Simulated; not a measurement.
# F6KTl2Mo, a composed functional: a self-consistent calculation at fixed positions

Program: an electronic-structure code (development build), plane waves with its own PAW datasets. The cell is a slab in vacuum. It was generated, and needn't be a real material.

## Input

Lengths are in Å, energies in eV and positions fractional. Keys for the starting density, mixing and convergence are left out.

```yaml
crystal:
  lattice:
    - [6.172323, 0.0, 0.0]
    - [3.00084, -5.619981, 0.0]
    - [0.0, 0.0, 15.565012]
  atoms:
    - { symbol: F, position: [0.419288, 0.472806, 0.221264] }
    - { symbol: F, position: [0.27861, 0.819464, 0.032228] }
    - { symbol: F, position: [0.805648, 0.819426, 0.037816] }
    - { symbol: F, position: [0.991928, 0.468625, 0.222523] }
    - { symbol: F, position: [0.828877, 0.266822, 0.030216] }
    - { symbol: F, position: [0.42259, 0.036102, 0.214298] }
    - { symbol: K, position: [0.621709, 0.658007, 0.13948] }
    - { symbol: Tl, position: [0.290881, 0.306052, 0.037769] }
    - { symbol: Tl, position: [0.945827, 0.976693, 0.22166] }
    - { symbol: Mo, position: [0.277642, 0.326301, 0.291892] }
kpoints:
  mp_grid: { grid: [4, 3, 1], shift: [0.0, 0.5, 0.0] }
magnetization:
  spin_polarized: false
scf:
  occupations: { method: fermi_dirac, width: 0.0483 }
  lower_state_search: "off"
hamiltonian:
  pseudopotentials: { kind: paw }
  xc: { exchange: { b88: 0.42, slater: 0.58 }, correlation: pbe }
basis:
  ecutwfc: 420
```

## Result

- Free energy: -33603.1917 eV per cell, -3360.3192 eV per atom (its zero depends on the PAW datasets)
- Energy extrapolated to zero smearing: -33603.0607 eV per cell
- Valence electrons: 91
- k-points at the start of the run: 7
- Spin: not polarised

Electrons near each atom are the smooth valence density's integral over a sphere (radii in Å: F 0.96, K 1.40, Tl 1.40, Mo 1.40). The spheres may overlap, only waves up to 11 Å⁻¹ are summed, and the values aren't ionic charges.

| Atom | Electrons |
|---|---|
| F 1 | 6.69 |
| F 2 | 6.51 |
| F 3 | 6.51 |
| F 4 | 6.69 |
| F 5 | 6.50 |
| F 6 | 6.64 |
| K 7 | 7.95 |
| Tl 8 | 11.03 |
| Tl 9 | 11.04 |
| Mo 10 | 12.87 |

Long-wave Fourier components of the smooth valence density, as its integral over the cell times exp(-iG·r), in electrons:

| h k l | d, Å | Re | Im |
|---|---|---|---|
| 0 0 1 | 15.565 | 41.4 | -59.7 |
| 0 0 2 | 7.782 | -12.6 | -27.1 |
| 0 1 0 | 5.620 | -4.06 | -10.5 |
| 1 0 0 | 5.445 | -0.81 | -12.8 |
| 1 1 0 | 5.375 | -10.9 | 8.18 |
| 0 1 1 | 5.286 | -6.87 | 6.21 |
| 0 1 -1 | 5.286 | 9.31 | -2.26 |
| 0 0 3 | 5.188 | 9.46 | 11.0 |
| 1 0 1 | 5.139 | -10.8 | 2.39 |
| 1 0 -1 | 5.139 | 9.57 | 0.35 |
| 1 1 1 | 5.081 | 7.05 | 6.42 |
| 1 1 -1 | 5.081 | -7.83 | -11.6 |
| 0 1 2 | 4.556 | 11.2 | 4.85 |
| 0 1 -2 | 4.556 | -4.11 | 6.80 |

This state isn't known to be the ground state.
